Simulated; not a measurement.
# InPrAg2, r2SCAN: a self-consistent calculation at fixed positions

Program: an electronic-structure code (development build), plane waves with its own PAW datasets. The cell is strained, with displaced atoms. It was generated, and needn't be a real material.

## Input

Lengths are in Å, energies in eV and positions fractional. Keys for the starting density, mixing and convergence are left out.

```yaml
crystal:
  lattice:
    - [0.008612, 3.500278, 3.477599]
    - [3.473544, 0.053577, 3.432634]
    - [3.494864, 3.476633, 0.032257]
  atoms:
    - { symbol: In, position: [0.025591, 0.048749, 0.966594] }
    - { symbol: Pr, position: [0.509805, 0.510126, 0.512516] }
    - { symbol: Ag, position: [0.24978, 0.223167, 0.295227] }
    - { symbol: Ag, position: [0.788771, 0.789246, 0.733451] }
kpoints:
  mp_grid: { grid: [5, 5, 5], shift: [0.5, 0.5, 0.0] }
magnetization:
  spin_polarized: false
scf:
  occupations: { method: methfessel_paxton, width: 0.0149 }
  lower_state_search: standard
hamiltonian:
  pseudopotentials: { kind: paw }
  xc: r2scan
basis:
  ecutwfc: 500
```

## Result

- Free energy: -27767.8844 eV per cell, -6941.9711 eV per atom (its zero depends on the PAW datasets)
- Energy extrapolated to zero smearing: -27767.8844 eV per cell
- Valence electrons: 64
- k-points at the start of the run: 63
- Spin: not polarised

Electrons near each atom are the smooth valence density's integral over a sphere (radii in Å: In 1.40, Pr 1.40, Ag 1.40). The spheres may overlap, only waves up to 11 Å⁻¹ are summed, and the values aren't ionic charges.

| Atom | Electrons |
|---|---|
| In 1 | 11.57 |
| Pr 2 | 10.50 |
| Ag 3 | 18.25 |
| Ag 4 | 18.23 |

Long-wave Fourier components of the smooth valence density, as its integral over the cell times exp(-iG·r), in electrons:

| h k l | d, Å | Re | Im |
|---|---|---|---|
| 1 1 1 | 4.032 | -2.50 | 0.18 |
| 1 0 0 | 4.019 | 5.12 | -1.47 |
| 0 0 1 | 3.981 | -4.29 | 3.09 |
| 0 1 0 | 3.949 | 7.33 | -2.56 |
| 0 1 1 | 3.480 | -12.5 | 1.81 |
| 1 0 1 | 3.461 | -12.0 | 5.29 |
| 1 1 0 | 3.438 | -11.7 | -0.46 |
| 2 1 1 | 2.467 | 28.7 | -11.0 |
| 1 1 2 | 2.465 | 30.1 | -8.52 |
| 1 0 -1 | 2.450 | 29.8 | -2.77 |
| 1 -1 0 | 2.443 | 30.9 | -0.84 |
| 1 2 1 | 2.441 | 28.0 | -9.95 |
| 0 1 -1 | 2.412 | 28.2 | -1.92 |
| 2 1 2 | 2.104 | 3.34 | -0.61 |

This state isn't known to be the ground state.
